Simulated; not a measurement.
# Ti2O4, PBE with spin-orbit coupling: a self-consistent calculation at fixed positions

Program: an electronic-structure code (development build), plane waves with its own PAW datasets. The cell is strained, with displaced atoms. It was generated, and needn't be a real material.

## Input

Lengths are in Å, energies in eV and positions fractional. Keys for the starting density, mixing and convergence are left out.

```yaml
crystal:
  lattice:
    - [-1.93782325, 2.05287191, 4.96912159]
    - [1.88965946, -1.89769817, 4.88829973]
    - [1.90976188, 1.86963681, -4.9074437]
  atoms:
    - { symbol: Ti, position: [0.99299867, 0.99684292, 0.99200241], spin: 1, spin_axis: [0.34176, 0.33458, -0.87821] }
    - { symbol: Ti, position: [0.75201055, 0.25073109, 0.50247116], spin: 1, spin_axis: [0.34176, 0.33458, -0.87821] }
    - { symbol: O, position: [0.17734345, 0.1773447, 0.99550269] }
    - { symbol: O, position: [0.9302878, 0.42781129, 0.5009632] }
    - { symbol: O, position: [0.5733976, 0.07385214, 0.50551728] }
    - { symbol: O, position: [0.82792684, 0.81901507, 0.00121355] }
kpoints:
  mp_grid: { grid: [5, 5, 7], shift: [0.0, 0.5, 0.0] }
magnetization:
  noncollinear: true
  spin_orbit: true
scf:
  occupations: { method: fermi_dirac }
hamiltonian:
  pseudopotentials: { kind: paw_fr }
  xc: pbe
basis:
  ecutwfc: 420
```

## Result

- Free energy: -7274.7361 eV per cell, -1212.4560 eV per atom (its zero depends on the PAW datasets)
- Energy extrapolated to zero smearing: -7274.7361 eV per cell
- Valence electrons: 48
- k-points at the start of the run: 175
- Spin: spinor wavefunctions, with every site's spin moment under 0.01 μB

Electrons near each atom are the smooth valence density's integral over a sphere (radii in Å: Ti 1.40, O 0.95). The spheres may overlap, only waves up to 11 Å⁻¹ are summed, and the values aren't ionic charges.

| Atom | Electrons |
|---|---|
| Ti 1 | 12.38 |
| Ti 2 | 12.33 |
| O 3 | 5.79 |
| O 4 | 5.84 |
| O 5 | 5.79 |
| O 6 | 5.85 |

Long-wave Fourier components of the smooth valence density, as its integral over the cell times exp(-iG·r), in electrons:

| h k l | d, Å | Re | Im |
|---|---|---|---|
| 1 1 -1 | 4.927 | 0.06 | 0.26 |
| 1 0 0 | 3.683 | 12.9 | 12.8 |
| 0 1 -1 | 3.604 | 12.0 | 12.1 |
| 1 0 -1 | 3.556 | 12.4 | -12.4 |
| 0 1 0 | 3.533 | 12.2 | -12.2 |
| 1 -1 0 | 2.748 | -0.01 | 0.04 |
| 0 0 1 | 2.709 | -0.01 | 0.72 |
| 2 1 -1 | 2.558 | -1.69 | 2.23 |
| 2 1 -2 | 2.497 | -1.51 | -1.19 |
| 1 2 -2 | 2.480 | -1.62 | 1.56 |
| 1 2 -1 | 2.473 | -1.55 | -1.36 |
| 2 2 -2 | 2.463 | 8.52 | 0.18 |
| 2 0 -1 | 2.430 | 2.56 | 0.39 |
| 1 1 0 | 2.389 | 2.60 | 0.38 |

This state isn't known to be the ground state.
